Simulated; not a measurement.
# Nd2Rh2AlC, PBE with spin-orbit coupling: a self-consistent calculation at fixed positions

Program: an electronic-structure code (development build), plane waves with its own PAW datasets. The cell is a known structure type with other elements put in, at an estimated volume. It was generated, and needn't be a real material.

## Input

Lengths are in Å, energies in eV and positions fractional. Keys for the starting density, mixing and convergence are left out.

```yaml
crystal:
  lattice:
    - [-2.07938893, 3.08771689, 4.44082451]
    - [4.15877786, 0.0, 0.0]
    - [2.07938893, 3.08771689, -4.44082451]
  atoms:
    - { symbol: Nd, position: [0.19023, 0.69023, 0.80977], spin: 3, spin_axis: [-0.35884, 0.53285, 0.76636] }
    - { symbol: Nd, position: [0.80977, 0.30977, 0.19023], spin: 3, spin_axis: [-0.35884, 0.53285, 0.76636] }
    - { symbol: Rh, position: [0.292, 0.0, 0.292], spin: 1, spin_axis: [-0.35884, 0.53285, 0.76636] }
    - { symbol: Rh, position: [0.708, 0.0, 0.708], spin: 1, spin_axis: [-0.35884, 0.53285, 0.76636] }
    - { symbol: Al, position: [0.5, 0.5, 0.5] }
    - { symbol: C, position: [0.0, 0.0, 0.0] }
kpoints:
  mp_grid: { grid: [4, 5, 4], shift: [0.5, 0.5, 0.5] }
magnetization:
  noncollinear: true
  spin_orbit: true
scf:
  occupations: { method: fermi_dirac, width: 0.0187 }
hamiltonian:
  pseudopotentials: { kind: paw_fr }
  xc: pbe
basis:
  ecutwfc: 420
```

## Result

- Free energy: -28276.9129 eV per cell, -4712.8188 eV per atom (its zero depends on the PAW datasets)
- Energy extrapolated to zero smearing: -28276.9087 eV per cell
- Valence electrons: 69
- k-points at the start of the run: 40
- Spin: spinor wavefunctions
- Total spin moment of the cell: about (-3.7, 5.1, -2.0) μB

Electrons near each atom are the smooth valence density's integral over a sphere (radii in Å: Nd 1.40, Rh 1.40, Al 1.40, C 1.06). The spheres may overlap, only waves up to 11 Å⁻¹ are summed, and the values aren't ionic charges. The spin moments are the program's own, under a smooth weight round each atom that overlaps its neighbours', so an atom can show some of a neighbour's spin and they needn't add up to the total.

| Atom | Electrons | Spin moment (x, y, z), μB |
|---|---|---|
| Nd 1 | 11.58 | -1.66, 2.26, -0.89 |
| Nd 2 | 11.58 | -1.66, 2.26, -0.89 |
| Rh 3 | 16.87 | 0.01, -0.02, 0.01 |
| Rh 4 | 16.87 | 0.01, -0.02, 0.01 |
| Al 5 | 2.53 | 0.00, 0.00, 0.00 |
| C 6 | 4.20 | -0.01, 0.01, 0.00 |

Long-wave Fourier components of the smooth valence density, as its integral over the cell times exp(-iG·r), in electrons:

| h k l | d, Å | Re | Im |
|---|---|---|---|
| 0 0 1 | 5.070 | 1.68 | 0.00 |
| 1 0 0 | 5.070 | 1.69 | 0.00 |
| 1 0 -1 | 4.441 | 18.1 | 0.00 |
| 0 1 0 | 3.766 | 20.8 | 0.00 |
| 1 -1 -1 | 3.766 | 20.8 | 0.00 |
| 0 1 1 | 3.450 | -18.1 | 0.00 |
| 1 -1 0 | 3.450 | -18.1 | 0.00 |
| 1 0 1 | 3.088 | -2.32 | 0.00 |
| 0 1 -1 | 2.724 | 5.83 | 0.00 |
| 1 1 0 | 2.724 | 5.82 | 0.00 |
| 1 -1 -2 | 2.724 | 5.83 | 0.00 |
| 2 -1 -1 | 2.724 | 5.83 | 0.00 |
| 1 0 -2 | 2.670 | -13.3 | 0.00 |
| 2 0 -1 | 2.670 | -13.3 | 0.00 |

This state isn't known to be the ground state. An open f shell has many self-consistent states, and a run often ends in a higher one.
